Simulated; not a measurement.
# Tm4S6, PBE: a self-consistent calculation at fixed positions

Program: an electronic-structure code (development build), plane waves with its own PAW datasets. The cell matches entry 9007753 of the Crystallography Open Database, at 1.012 times its volume per atom.

## Input

Lengths are in Å, energies in eV and positions fractional. Keys for the starting density, mixing and convergence are left out.

```yaml
crystal:
  lattice:
    - [6.795057, 0.0, 0.0]
    - [-3.397529, 5.884692, 0.0]
    - [-3.397529, 1.961561, 6.102972]
  atoms:
    - { symbol: Tm, position: [0.35007, 0.64993, 0.05021] }
    - { symbol: Tm, position: [0.14993, 0.85007, 0.44979] }
    - { symbol: Tm, position: [0.64993, 0.35007, 0.94979] }
    - { symbol: Tm, position: [0.85007, 0.14993, 0.55021] }
    - { symbol: S, position: [0.5526, 0.75, 0.75] }
    - { symbol: S, position: [0.25, 0.0526, 0.75] }
    - { symbol: S, position: [0.9474, 0.4474, 0.75] }
    - { symbol: S, position: [0.4474, 0.25, 0.25] }
    - { symbol: S, position: [0.75, 0.9474, 0.25] }
    - { symbol: S, position: [0.0526, 0.5526, 0.25] }
kpoints:
  mp_grid: { grid: [3, 3, 3], shift: [0.0, 0.0, 0.5] }
magnetization:
  spin_polarized: false
scf:
  occupations: { method: fermi_dirac }
  lower_state_search: "off"
hamiltonian:
  pseudopotentials: { kind: paw }
  xc: pbe
basis:
  ecutwfc: 420
```

## Result

- Free energy: -57074.9681 eV per cell, -5707.4968 eV per atom (its zero depends on the PAW datasets)
- Energy extrapolated to zero smearing: -57074.1932 eV per cell
- Valence electrons: 128
- k-points at the start of the run: 6
- Spin: not polarised

Electrons near each atom are the smooth valence density's integral over a sphere (radii in Å: Tm 1.40, S 1.32). The spheres may overlap, only waves up to 11 Å⁻¹ are summed, and the values aren't ionic charges.

| Atom | Electrons |
|---|---|
| Tm 1 | 20.85 |
| Tm 2 | 20.85 |
| Tm 3 | 20.85 |
| Tm 4 | 20.85 |
| S 5 | 5.37 |
| S 6 | 5.37 |
| S 7 | 5.37 |
| S 8 | 5.37 |
| S 9 | 5.37 |
| S 10 | 5.37 |

Long-wave Fourier components of the smooth valence density, as its integral over the cell times exp(-iG·r), in electrons:

| h k l | d, Å | Re | Im |
|---|---|---|---|
| 0 1 1 | 4.950 | -27.1 | 0.00 |
| 1 0 -1 | 4.950 | -27.1 | 0.00 |
| 1 -1 0 | 4.950 | -27.1 | 0.00 |
| 0 1 -1 | 3.613 | -53.3 | 0.00 |
| 1 0 1 | 3.613 | -53.3 | 0.00 |
| 1 -1 -2 | 3.613 | -53.3 | 0.00 |
| 1 -2 -1 | 3.397 | 57.8 | 0.00 |
| 1 1 0 | 3.397 | 57.8 | 0.00 |
| 2 -1 -1 | 3.397 | 57.8 | 0.00 |
| 0 0 2 | 3.051 | 34.9 | 0.00 |
| 1 1 1 | 2.969 | 13.1 | 0.00 |
| 1 1 -1 | 2.969 | -13.1 | 0.00 |
| 1 -2 0 | 2.969 | 13.1 | 0.00 |
| 1 -2 -2 | 2.969 | -13.1 | 0.00 |

This state isn't known to be the ground state.
